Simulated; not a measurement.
# ReAl3O12La4, r2SCAN +U: a self-consistent calculation at fixed positions

Program: an electronic-structure code (development build), plane waves with its own PAW datasets. The cell is a crystal's, with a point defect. It was generated, and needn't be a real material.

## Input

Lengths are in Å, energies in eV and positions fractional. Keys for the starting density, mixing and convergence are left out.

```yaml
crystal:
  lattice:
    - [3.81316422, 3.81316422, 0.0]
    - [-3.81316422, 3.81316422, 0.0]
    - [0.0, 0.0, 7.62632844]
  atoms:
    - { symbol: Re, position: [0.0, 0.0, 0.0], spin: 3.0 }
    - { symbol: Al, position: [0.0, 0.0, 0.5] }
    - { symbol: Al, position: [0.5, 0.5, 0.0] }
    - { symbol: Al, position: [0.5, 0.5, 0.5] }
    - { symbol: O, position: [0.25, 0.75, 0.0] }
    - { symbol: O, position: [0.25, 0.75, 0.5] }
    - { symbol: O, position: [0.75, 0.25, 0.0] }
    - { symbol: O, position: [0.75, 0.25, 0.5] }
    - { symbol: O, position: [0.25, 0.25, 0.0] }
    - { symbol: O, position: [0.25, 0.25, 0.5] }
    - { symbol: O, position: [0.75, 0.75, 0.0] }
    - { symbol: O, position: [0.75, 0.75, 0.5] }
    - { symbol: O, position: [0.0, 0.0, 0.25] }
    - { symbol: O, position: [0.0, 0.0, 0.75] }
    - { symbol: O, position: [0.5, 0.5, 0.25] }
    - { symbol: O, position: [0.5, 0.5, 0.75] }
    - { symbol: La, position: [0.5, 0.0, 0.25] }
    - { symbol: La, position: [0.5, 0.0, 0.75] }
    - { symbol: La, position: [0.0, 0.5, 0.25] }
    - { symbol: La, position: [0.0, 0.5, 0.75] }
kpoints:
  mp_grid: { grid: [4, 4, 3], shift: [0.0, 0.0, 0.5] }
magnetization:
  spin_polarized: true
scf:
  occupations: { method: fermi_dirac }
hamiltonian:
  pseudopotentials: { kind: paw }
  xc: r2scan
  hubbard:
    projectors: all-electron-ortho-atomic
    sites: [{ species: Re, l: d, u_eff: 3.37 }]
basis:
  ecutwfc: 500
total_charge: 1
```

## Result

- Free energy: -44429.6651 eV per cell, -2221.4833 eV per atom (its zero depends on the PAW datasets)
- Energy extrapolated to zero smearing: -44429.6651 eV per cell
- Valence electrons: 139
- k-points at the start of the run: 12
- Spin: collinear
- Total spin moment of the cell: about 3.0 μB

Electrons near each atom are the smooth valence density's integral over a sphere (radii in Å: Re 1.40, Al 1.40, O 0.95, La 1.40). The spheres may overlap, only waves up to 11 Å⁻¹ are summed, and the values aren't ionic charges. The spin moments are the program's own, from other spheres that don't overlap.

| Atom | Electrons | Spin moment, μB |
|---|---|---|
| Re 1 | 15.06 | 1.27 |
| Al 2 | 3.83 | 0.00 |
| Al 3 | 3.82 | 0.00 |
| Al 4 | 3.85 | 0.00 |
| O 5 | 5.89 | 0.07 |
| O 6 | 5.81 | 0.00 |
| O 7 | 5.89 | 0.07 |
| O 8 | 5.81 | 0.00 |
| O 9 | 5.89 | 0.07 |
| O 10 | 5.81 | 0.00 |
| O 11 | 5.89 | 0.07 |
| O 12 | 5.81 | 0.00 |
| O 13 | 5.89 | 0.07 |
| O 14 | 5.89 | 0.07 |
| O 15 | 5.82 | 0.01 |
| O 16 | 5.82 | 0.01 |
| La 17 | 8.09 | 0.01 |
| La 18 | 8.09 | 0.01 |
| La 19 | 8.09 | 0.01 |
| La 20 | 8.09 | 0.01 |

Eigenvalues of the Hubbard occupation matrices (spin up; spin down):

- Re 1 5d: 0.37 0.38 0.96 0.96 0.96; 0.20 0.21 0.21 0.35 0.35

Long-wave Fourier components of the smooth valence density, as its integral over the cell times exp(-iG·r), in electrons:

| h k l | d, Å | Re | Im |
|---|---|---|---|
| 0 0 1 | 7.626 | 10.9 | 0.00 |
| 0 1 0 | 5.393 | 10.2 | 0.00 |
| 1 0 0 | 5.393 | 10.2 | 0.00 |
| 0 1 1 | 4.403 | 9.61 | 0.00 |
| 0 1 -1 | 4.403 | 9.61 | 0.00 |
| 1 0 1 | 4.403 | 9.61 | 0.00 |
| 1 0 -1 | 4.403 | 9.61 | 0.00 |
| 0 0 2 | 3.813 | 11.0 | 0.00 |
| 1 1 0 | 3.813 | 11.0 | 0.00 |
| 1 -1 0 | 3.813 | 11.0 | 0.00 |
| 1 1 1 | 3.411 | 8.42 | 0.00 |
| 1 1 -1 | 3.411 | 8.42 | 0.00 |
| 1 -1 1 | 3.411 | 8.42 | 0.00 |
| 1 -1 -1 | 3.411 | 8.42 | 0.00 |

This state isn't known to be the ground state.
